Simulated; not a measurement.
# Tl4Cl4, PBE: a self-consistent calculation at fixed positions

Program: an electronic-structure code (development build), plane waves with its own PAW datasets. The cell is a crystal's, with a point defect. It was generated, and needn't be a real material.

## Input

Lengths are in Å, energies in eV and positions fractional. Keys for the starting density, mixing and convergence are left out.

```yaml
crystal:
  lattice:
    - [3.919175, 3.651031, -3.654298]
    - [-3.886357, 3.834902, 3.870985]
    - [3.980948, 0.124752, 3.840824]
  atoms:
    - { symbol: Tl, position: [0.019741, 0.034301, 0.033296] }
    - { symbol: Cl, position: [0.469244, 0.498879, 0.986974] }
    - { symbol: Tl, position: [0.728387, 0.268956, 0.506723] }
    - { symbol: Tl, position: [0.246669, 0.751467, 0.502202] }
    - { symbol: Cl, position: [0.257104, 0.238069, 0.505936] }
    - { symbol: Cl, position: [0.727592, 0.757016, 0.488914] }
    - { symbol: Tl, position: [0.477247, 0.993725, 0.012439] }
    - { symbol: Cl, position: [0.986347, 0.506957, 0.966547] }
kpoints:
  mp_grid: { grid: [3, 3, 3], shift: [0.5, 0.5, 0.0] }
magnetization:
  spin_polarized: false
scf:
  occupations: { method: fermi_dirac }
  lower_state_search: "off"
hamiltonian:
  pseudopotentials: { kind: paw }
  xc: pbe
basis:
  ecutwfc: 420
```

## Result

- Free energy: -50099.5756 eV per cell, -6262.4470 eV per atom (its zero depends on the PAW datasets)
- Energy extrapolated to zero smearing: -50099.5559 eV per cell
- Valence electrons: 80
- k-points at the start of the run: 14
- Spin: not polarised

Electrons near each atom are the smooth valence density's integral over a sphere (radii in Å: Tl 1.40, Cl 1.28). The spheres may overlap, only waves up to 11 Å⁻¹ are summed, and the values aren't ionic charges.

| Atom | Electrons |
|---|---|
| Tl 1 | 11.12 |
| Cl 2 | 6.13 |
| Tl 3 | 11.11 |
| Tl 4 | 11.12 |
| Cl 5 | 6.15 |
| Cl 6 | 6.13 |
| Tl 7 | 11.14 |
| Cl 8 | 6.12 |

Long-wave Fourier components of the smooth valence density, as its integral over the cell times exp(-iG·r), in electrons:

| h k l | d, Å | Re | Im |
|---|---|---|---|
| 0 1 0 | 6.258 | 8.75 | -1.55 |
| 1 0 0 | 6.053 | -2.27 | -3.63 |
| 0 0 1 | 5.524 | -0.33 | -0.90 |
| 1 -1 0 | 5.415 | -8.66 | -2.33 |
| 1 0 1 | 4.205 | 1.70 | -3.31 |
| 0 1 1 | 4.178 | 8.35 | -5.47 |
| 0 1 -1 | 4.105 | 7.50 | 2.58 |
| 1 0 -1 | 3.965 | 1.79 | -2.22 |
| 1 -1 1 | 3.941 | 7.95 | -0.07 |
| 1 -1 -1 | 3.796 | 7.18 | 4.50 |
| 1 1 0 | 3.738 | 7.29 | -3.93 |
| 1 -2 0 | 3.297 | 3.79 | 2.24 |
| 2 -1 0 | 3.207 | 7.67 | -0.31 |
| 1 1 1 | 3.166 | -8.10 | -3.66 |

This state isn't known to be the ground state.
